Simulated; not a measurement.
# BPrPd3, PBE: a self-consistent calculation at fixed positions

Program: an electronic-structure code (development build), plane waves with its own PAW datasets. The cell is strained, with displaced atoms. It was generated, and needn't be a real material.

## Input

Lengths are in Å, energies in eV and positions fractional. Keys for the starting density, mixing and convergence are left out.

```yaml
crystal:
  lattice:
    - [4.169329, -0.048164, -0.014492]
    - [-0.048164, 4.255249, 0.041716]
    - [-0.014492, 0.041716, 4.218993]
  atoms:
    - { symbol: B, position: [0.498798, 0.479793, 0.48731] }
    - { symbol: Pr, position: [0.017244, 0.00802, 0.991967] }
    - { symbol: Pd, position: [0.99257, 0.520829, 0.50965] }
    - { symbol: Pd, position: [0.492386, 0.985046, 0.456987] }
    - { symbol: Pd, position: [0.514223, 0.46338, 0.022827] }
kpoints:
  mp_grid: { grid: [4, 4, 4], shift: [0.5, 0.5, 0.5] }
magnetization:
  spin_polarized: false
scf:
  occupations: { method: fermi_dirac }
  lower_state_search: "off"
hamiltonian:
  pseudopotentials: { kind: paw }
  xc: pbe
basis:
  ecutwfc: 420
```

## Result

- Free energy: -28010.3971 eV per cell, -5602.0794 eV per atom (its zero depends on the PAW datasets)
- Energy extrapolated to zero smearing: -28010.1561 eV per cell
- Valence electrons: 70
- k-points at the start of the run: 32
- Spin: not polarised

Electrons near each atom are the smooth valence density's integral over a sphere (radii in Å: B 1.15, Pr 1.40, Pd 1.40). The spheres may overlap, only waves up to 11 Å⁻¹ are summed, and the values aren't ionic charges.

| Atom | Electrons |
|---|---|
| B 1 | 3.35 |
| Pr 2 | 10.58 |
| Pd 3 | 17.63 |
| Pd 4 | 17.63 |
| Pd 5 | 17.68 |

Long-wave Fourier components of the smooth valence density, as its integral over the cell times exp(-iG·r), in electrons:

| h k l | d, Å | Re | Im |
|---|---|---|---|
| 0 1 0 | 4.254 | -7.68 | -0.74 |
| 0 0 1 | 4.218 | -7.73 | -4.75 |
| 1 0 0 | 4.168 | -8.10 | 0.35 |
| 0 1 1 | 3.025 | -4.13 | -7.16 |
| 1 -1 0 | 3.012 | -5.12 | -5.71 |
| 1 0 -1 | 2.975 | -4.98 | -5.42 |
| 0 1 -1 | 2.966 | -3.78 | -3.50 |
| 1 0 1 | 2.955 | -5.00 | 6.24 |
| 1 1 0 | 2.944 | -4.76 | 0.27 |
| 1 -1 -1 | 2.473 | 31.3 | -2.65 |
| 1 -1 1 | 2.430 | 30.2 | -1.03 |
| 1 1 1 | 2.424 | 30.6 | 1.78 |
| 1 1 -1 | 2.404 | 30.6 | 0.40 |
| 0 2 0 | 2.127 | 26.3 | 2.87 |

This state isn't known to be the ground state.
